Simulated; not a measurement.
# Cs2MnCl4, r2SCAN +U: a self-consistent calculation at fixed positions

Program: an electronic-structure code (development build), plane waves with its own PAW datasets. The cell is a known structure type with other elements put in, at an estimated volume. It was generated, and needn't be a real material.

## Input

Lengths are in Å, energies in eV and positions fractional. Keys for the starting density, mixing and convergence are left out.

```yaml
crystal:
  lattice:
    - [0.0, 5.200113, 0.0]
    - [5.200113, 0.0, 0.0]
    - [2.600057, 2.600057, -8.343908]
  atoms:
    - { symbol: Cs, position: [0.357, 0.357, 0.286] }
    - { symbol: Cs, position: [0.643, 0.643, 0.714] }
    - { symbol: Mn, position: [0.0, 0.0, 0.0] }
    - { symbol: Cl, position: [0.149, 0.149, 0.702] }
    - { symbol: Cl, position: [0.851, 0.851, 0.298] }
    - { symbol: Cl, position: [0.5, 0.0, 0.0] }
    - { symbol: Cl, position: [0.0, 0.5, 0.0] }
kpoints:
  mp_grid: { grid: [4, 4, 2], shift: [0.5, 0.5, 0.5] }
magnetization:
  spin_polarized: true
scf:
  occupations: { method: fermi_dirac, width: 0.0104 }
hamiltonian:
  pseudopotentials: { kind: paw }
  xc: r2scan
  hubbard:
    projectors: all-electron-ortho-atomic
    sites: [{ species: Mn, l: d, u_eff: 5.3 }]
    double_counting: amf
basis:
  ecutwfc: 500
```

## Result

- Free energy: -19627.4162 eV per cell, -2803.9166 eV per atom (its zero depends on the PAW datasets)
- Energy extrapolated to zero smearing: -19627.4162 eV per cell
- Valence electrons: 61
- k-points at the start of the run: 16 (the crystal's symmetry wasn't imposed)
- Spin: collinear
- Total spin moment of the cell: about 1.0 μB

Electrons near each atom are the smooth valence density's integral over a sphere (radii in Å: Cs 1.40, Mn 1.40, Cl 1.28). The spheres may overlap, only waves up to 11 Å⁻¹ are summed, and the values aren't ionic charges. The spin moments are the program's own, from other spheres that don't overlap.

| Atom | Electrons | Spin moment, μB |
|---|---|---|
| Cs 1 | 6.69 | 0.00 |
| Cs 2 | 6.69 | 0.00 |
| Mn 3 | 13.77 | 0.89 |
| Cl 4 | 6.25 | 0.01 |
| Cl 5 | 6.25 | 0.01 |
| Cl 6 | 6.27 | 0.01 |
| Cl 7 | 6.27 | 0.01 |

Eigenvalues of the Hubbard occupation matrices (spin up; spin down):

- Mn 3 3d: 0.04 0.06 1.00 1.00 1.00; 0.02 0.06 0.08 1.00 1.00

Long-wave Fourier components of the smooth valence density, as its integral over the cell times exp(-iG·r), in electrons:

| h k l | d, Å | Re | Im |
|---|---|---|---|
| 0 0 1 | 8.344 | 19.8 | 0.00 |
| 0 1 1 | 4.965 | 12.0 | 0.00 |
| 1 0 1 | 4.965 | 12.0 | 0.00 |
| 0 1 0 | 4.965 | 12.0 | 0.00 |
| 1 0 0 | 4.965 | 12.0 | 0.00 |
| 0 0 2 | 4.172 | 4.67 | 0.00 |
| 0 1 2 | 3.799 | 10.5 | 0.00 |
| 1 0 2 | 3.799 | 10.5 | 0.00 |
| 0 1 -1 | 3.799 | 10.5 | 0.00 |
| 1 0 -1 | 3.799 | 10.5 | 0.00 |
| 1 -1 0 | 3.677 | 19.8 | 0.00 |
| 1 1 1 | 3.677 | 19.8 | 0.00 |
| 1 1 2 | 3.365 | -1.50 | 0.00 |
| 1 -1 1 | 3.365 | -1.49 | 0.00 |

This state isn't known to be the ground state.
